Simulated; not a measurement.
# Mg2Mo2N4, BLYP: a self-consistent calculation at fixed positions

Program: an electronic-structure code (development build), plane waves with its own PAW datasets. The cell is strained, with displaced atoms. It was generated, and needn't be a real material.

## Input

Lengths are in Å, energies in eV and positions fractional. Keys for the starting density, mixing and convergence are left out.

```yaml
crystal:
  lattice:
    - [3.038306, 0.048728, -0.021458]
    - [-1.476948, 2.562556, 0.012356]
    - [-0.077776, 0.006811, 10.416534]
  atoms:
    - { symbol: Mg, position: [0.031466, 0.002021, 0.998415] }
    - { symbol: Mg, position: [0.929645, 0.996389, 0.510039] }
    - { symbol: Mo, position: [0.404148, 0.647381, 0.774716] }
    - { symbol: Mo, position: [0.732477, 0.388876, 0.236899] }
    - { symbol: "N", position: [0.340093, 0.598936, 0.144443] }
    - { symbol: "N", position: [0.660442, 0.26235, 0.639525] }
    - { symbol: "N", position: [0.388749, 0.68153, 0.356886] }
    - { symbol: "N", position: [0.789323, 0.369861, 0.87475] }
kpoints:
  mp_grid: { grid: [7, 7, 2], shift: [0.5, 0.5, 0.0] }
magnetization:
  spin_polarized: false
scf:
  occupations: { method: fermi_dirac }
  lower_state_search: "off"
hamiltonian:
  pseudopotentials: { kind: paw }
  xc: blyp
basis:
  ecutwfc: 420
```

## Result

- Free energy: -15336.9543 eV per cell, -1917.1193 eV per atom (its zero depends on the PAW datasets)
- Energy extrapolated to zero smearing: -15336.9270 eV per cell
- Valence electrons: 68
- k-points at the start of the run: 50
- Spin: not polarised

Electrons near each atom are the smooth valence density's integral over a sphere (radii in Å: Mg 1.40, Mo 1.40, N 1.02). The spheres may overlap, only waves up to 11 Å⁻¹ are summed, and the values aren't ionic charges.

| Atom | Electrons |
|---|---|
| Mg 1 | 9.63 |
| Mg 2 | 9.45 |
| Mo 3 | 13.25 |
| Mo 4 | 13.58 |
| N 5 | 5.29 |
| N 6 | 4.94 |
| N 7 | 4.97 |
| N 8 | 5.23 |

Long-wave Fourier components of the smooth valence density, as the integral over the cell of the density times exp(-iG·r), in electrons:

| h k l | d, Å | Re | Im |
|---|---|---|---|
| 0 0 1 | 10.416 | 3.41 | 0.12 |
| 0 0 2 | 5.208 | -7.39 | 0.76 |
| 0 0 3 | 3.472 | -5.32 | 3.69 |
| 1 0 0 | 2.657 | 1.40 | 5.52 |
| 0 0 4 | 2.604 | 13.2 | -1.92 |
| 0 1 0 | 2.586 | -1.69 | 0.32 |
| 1 -1 0 | 2.583 | 3.15 | 5.31 |
| 1 0 -1 | 2.582 | -0.63 | -2.39 |
| 1 0 1 | 2.567 | 3.95 | -5.80 |
| 1 -1 -1 | 2.514 | 4.93 | -4.45 |
| 0 1 1 | 2.511 | -4.79 | 2.76 |
| 0 1 -1 | 2.509 | -1.26 | -2.85 |
| 1 -1 1 | 2.499 | -4.33 | -1.89 |
| 1 0 -2 | 2.378 | 16.8 | -0.08 |

This state isn't known to be the ground state.
